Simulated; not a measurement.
# Hg2Tl2In2O8, a composed functional: a self-consistent calculation at fixed positions

Program: an electronic-structure code (development build), plane waves with its own PAW datasets. The cell is a known structure type with other elements put in, at an estimated volume. It was generated, and needn't be a real material.

## Input

Lengths are in Å, energies in eV and positions fractional. Keys for the starting density, mixing and convergence are left out.

```yaml
crystal:
  lattice:
    - [0.0, 6.011824, 0.0]
    - [5.361721, -3.005912, 0.0]
    - [0.610848, 0.0, -7.65739]
  atoms:
    - { symbol: Hg, position: [0.0005, 0.0, 0.5] }
    - { symbol: Hg, position: [0.9999, 0.0, 0.0] }
    - { symbol: Tl, position: [0.63863, 0.27806, 0.24478] }
    - { symbol: Tl, position: [0.36057, 0.72194, 0.75522] }
    - { symbol: In, position: [0.68256, 0.37192, 0.7516] }
    - { symbol: In, position: [0.31064, 0.62808, 0.2484] }
    - { symbol: O, position: [0.341, 0.282, 0.7685] }
    - { symbol: O, position: [0.059, 0.718, 0.2315] }
    - { symbol: O, position: [0.9223, 0.735, 0.738] }
    - { symbol: O, position: [0.1873, 0.265, 0.262] }
    - { symbol: O, position: [0.4965, 0.751, 0.4481] }
    - { symbol: O, position: [0.7455, 0.249, 0.5519] }
    - { symbol: O, position: [0.7728, 0.2396, 0.949] }
    - { symbol: O, position: [0.5332, 0.7604, 0.051] }
kpoints:
  mp_grid: { grid: [4, 4, 3], shift: [0.0, 0.5, 0.0] }
magnetization:
  spin_polarized: false
scf:
  occupations: { method: fermi_dirac }
  lower_state_search: "off"
hamiltonian:
  pseudopotentials: { kind: paw }
  xc: { exchange: { pbe: 0.17, rpw86: 0.83 }, correlation: pbe }
basis:
  ecutwfc: 420
```

## Result

- Free energy: -66624.3678 eV per cell, -4758.8834 eV per atom (its zero depends on the PAW datasets)
- Energy extrapolated to zero smearing: -66624.2690 eV per cell
- Valence electrons: 140
- k-points at the start of the run: 16
- Spin: not polarised

Electrons near each atom are the smooth valence density's integral over a sphere (radii in Å: Hg 1.40, Tl 1.40, In 1.40, O 0.95). The spheres may overlap, only waves up to 11 Å⁻¹ are summed, and the values aren't ionic charges.

| Atom | Electrons |
|---|---|
| Hg 1 | 18.33 |
| Hg 2 | 18.26 |
| Tl 3 | 10.98 |
| Tl 4 | 10.98 |
| In 5 | 12.67 |
| In 6 | 12.67 |
| O 7 | 5.59 |
| O 8 | 5.59 |
| O 9 | 5.55 |
| O 10 | 5.55 |
| O 11 | 5.57 |
| O 12 | 5.57 |
| O 13 | 5.57 |
| O 14 | 5.57 |

Long-wave Fourier components of the smooth valence density, as its integral over the cell times exp(-iG·r), in electrons:

| h k l | d, Å | Re | Im |
|---|---|---|---|
| 0 0 1 | 7.657 | 1.45 | 0.00 |
| 0 1 0 | 5.345 | 13.1 | 0.00 |
| 1 0 0 | 5.240 | 11.2 | 2.58 |
| 1 -1 0 | 5.240 | 11.2 | 2.58 |
| 0 1 1 | 4.556 | 2.44 | 0.00 |
| 1 0 1 | 4.405 | -11.1 | -1.40 |
| 1 -1 -1 | 4.405 | -11.1 | -1.40 |
| 1 0 -1 | 4.248 | 11.5 | 2.57 |
| 1 -1 1 | 4.248 | 11.5 | 2.57 |
| 0 1 -1 | 4.228 | -2.22 | 0.00 |
| 0 0 2 | 3.829 | -8.86 | 0.00 |
| 0 1 2 | 3.237 | 45.9 | 0.00 |
| 1 0 2 | 3.151 | 29.3 | 14.2 |
| 1 -1 -2 | 3.151 | 29.3 | 14.2 |

This state isn't known to be the ground state.
